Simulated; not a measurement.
# Se4Mn4, LDA: a self-consistent calculation at fixed positions

Program: an electronic-structure code (development build), plane waves with its own PAW datasets. The cell is a known structure type with other elements put in, at an estimated volume. It was generated, and needn't be a real material.

## Input

Lengths are in Å, energies in eV and positions fractional. Keys for the starting density, mixing and convergence are left out.

```yaml
crystal:
  lattice:
    - [10.30653594, 0.0, 0.0]
    - [0.0, 3.78146996, 0.0]
    - [0.0, 0.0, 4.02514412]
  atoms:
    - { symbol: Se, position: [0.357, 0.25, 0.016] }
    - { symbol: Se, position: [0.143, 0.75, 0.516] }
    - { symbol: Se, position: [0.857, 0.25, 0.484] }
    - { symbol: Se, position: [0.643, 0.75, 0.984] }
    - { symbol: Mn, position: [0.123, 0.25, 0.091], spin: 4.5, spin_axis: [0.44721, 0.0, 0.89443] }
    - { symbol: Mn, position: [0.377, 0.75, 0.591], spin: 4.5, spin_axis: [0.44721, 0.0, -0.89443] }
    - { symbol: Mn, position: [0.623, 0.25, 0.409], spin: 4.5, spin_axis: [0.44721, 0.0, 0.89443] }
    - { symbol: Mn, position: [0.877, 0.75, 0.909], spin: 4.5, spin_axis: [0.44721, 0.0, -0.89443] }
kpoints:
  mp_grid: { grid: [2, 5, 5], shift: [0.5, 0.0, 0.0] }
magnetization:
  noncollinear: true
  spin_orbit: false
scf:
  occupations: { method: fermi_dirac }
hamiltonian:
  pseudopotentials: { kind: paw }
  xc: lda
basis:
  ecutwfc: 420
```

## Result

- Free energy: -36896.7328 eV per cell, -4612.0916 eV per atom (its zero depends on the PAW datasets)
- Energy extrapolated to zero smearing: -36896.6540 eV per cell
- Valence electrons: 124
- k-points at the start of the run: 9
- Spin: spinor wavefunctions
- Total spin moment of the cell: about (0.0, 0.0, 0.0) μB

Electrons near each atom are the smooth valence density's integral over a sphere (radii in Å: Se 1.40, Mn 1.40). The spheres may overlap, only waves up to 11 Å⁻¹ are summed, and the values aren't ionic charges. The spin moments are the program's own, under a smooth weight round each atom that overlaps its neighbours', so an atom can show some of a neighbour's spin and they needn't add up to the total.

| Atom | Electrons | Spin moment (x, y, z), μB |
|---|---|---|
| Se 1 | 15.09 | 0.00, 0.00, -0.03 |
| Se 2 | 15.09 | 0.00, 0.00, 0.03 |
| Se 3 | 15.09 | 0.00, 0.00, -0.03 |
| Se 4 | 15.09 | 0.00, 0.00, 0.03 |
| Mn 5 | 14.10 | 0.00, 0.00, 3.61 |
| Mn 6 | 14.10 | 0.00, 0.00, -3.61 |
| Mn 7 | 14.10 | 0.00, 0.00, 3.61 |
| Mn 8 | 14.10 | 0.00, 0.00, -3.61 |

Long-wave Fourier components of the smooth valence density, as the integral over the cell of the density times exp(-iG·r), in electrons:

| h k l | d, Å | Re | Im |
|---|---|---|---|
| 2 0 0 | 5.153 | -11.2 | 0.00 |
| 1 0 1 | 3.749 | -2.74 | 0.00 |
| 1 0 -1 | 3.749 | -2.74 | 0.00 |
| 2 0 1 | 3.172 | -18.8 | 0.00 |
| 2 0 -1 | 3.172 | 18.8 | 0.00 |
| 2 1 0 | 3.049 | 1.21 | 0.00 |
| 2 -1 0 | 3.049 | -1.21 | 0.00 |
| 0 1 1 | 2.756 | -25.4 | 0.00 |
| 0 1 -1 | 2.756 | 25.4 | 0.00 |
| 1 1 1 | 2.663 | -53.7 | 0.00 |
| 1 1 -1 | 2.663 | -53.7 | 0.00 |
| 1 -1 1 | 2.663 | 53.7 | 0.00 |
| 1 -1 -1 | 2.663 | 53.7 | 0.00 |
| 3 0 1 | 2.613 | 13.8 | 0.00 |

This state isn't known to be the ground state.
